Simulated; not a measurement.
# ZnSnTi, r2SCAN0: a self-consistent calculation at fixed positions

Program: an electronic-structure code (development build), plane waves with its own PAW datasets. The cell is a known structure type with other elements put in, then strained and with its atoms displaced. It was generated, and needn't be a real material.

## Input

Lengths are in Å, energies in eV and positions fractional. Keys for the starting density, mixing and convergence are left out.

```yaml
crystal:
  lattice:
    - [-0.002365, 3.133269, 3.123153]
    - [3.113245, -0.002631, 3.123418]
    - [3.102506, 3.122796, 0.008108]
  atoms:
    - { symbol: Zn, position: [0.993951, 0.091087, 0.938479] }
    - { symbol: Sn, position: [0.500421, 0.540844, 0.470884] }
    - { symbol: Ti, position: [0.243817, 0.217742, 0.281155], spin: 1.0 }
kpoints:
  mp_grid: { grid: [5, 5, 5], shift: [0, 0, 0] }
magnetization:
  spin_polarized: true
scf:
  occupations: { method: fermi_dirac }
hamiltonian:
  pseudopotentials: { kind: paw }
  xc: r2scan0
basis:
  ecutwfc: 500
```

## Result

- Free energy: -11864.3164 eV per cell, -3954.7721 eV per atom (its zero depends on the PAW datasets)
- Energy extrapolated to zero smearing: -11864.3129 eV per cell
- Valence electrons: 38
- k-points at the start of the run: 63
- Spin: collinear
- Total spin moment of the cell: about 0.6 μB

Electrons near each atom are the smooth valence density's integral over a sphere (radii in Å: Zn 1.40, Sn 1.40, Ti 1.40). The spheres may overlap, only waves up to 11 Å⁻¹ are summed, and the values aren't ionic charges. The spin moments are the program's own, from other spheres that don't overlap.

| Atom | Electrons | Spin moment, μB |
|---|---|---|
| Zn 1 | 11.38 | 0.01 |
| Sn 2 | 12.55 | -0.03 |
| Ti 3 | 11.03 | 0.50 |

Long-wave Fourier components of the smooth valence density, as its integral over the cell times exp(-iG·r), in electrons:

| h k l | d, Å | Re | Im |
|---|---|---|---|
| 0 1 0 | 3.607 | 0.39 | -10.6 |
| 1 0 0 | 3.607 | 0.14 | -7.82 |
| 1 1 1 | 3.603 | -0.66 | 7.56 |
| 0 0 1 | 3.590 | -2.38 | -6.24 |
| 1 0 1 | 3.129 | 8.83 | 6.31 |
| 1 1 0 | 3.119 | 8.33 | -8.45 |
| 0 1 1 | 3.109 | 9.44 | -2.26 |
| 2 1 1 | 2.212 | 18.2 | -0.76 |
| 1 -1 0 | 2.210 | 16.7 | 4.59 |
| 0 1 -1 | 2.206 | 14.3 | -6.11 |
| 1 2 1 | 2.205 | 16.0 | -5.18 |
| 1 1 2 | 2.201 | 17.9 | 1.46 |
| 1 0 -1 | 2.199 | 17.5 | -2.21 |
| 2 0 1 | 1.888 | 1.35 | 6.23 |

This state isn't known to be the ground state.
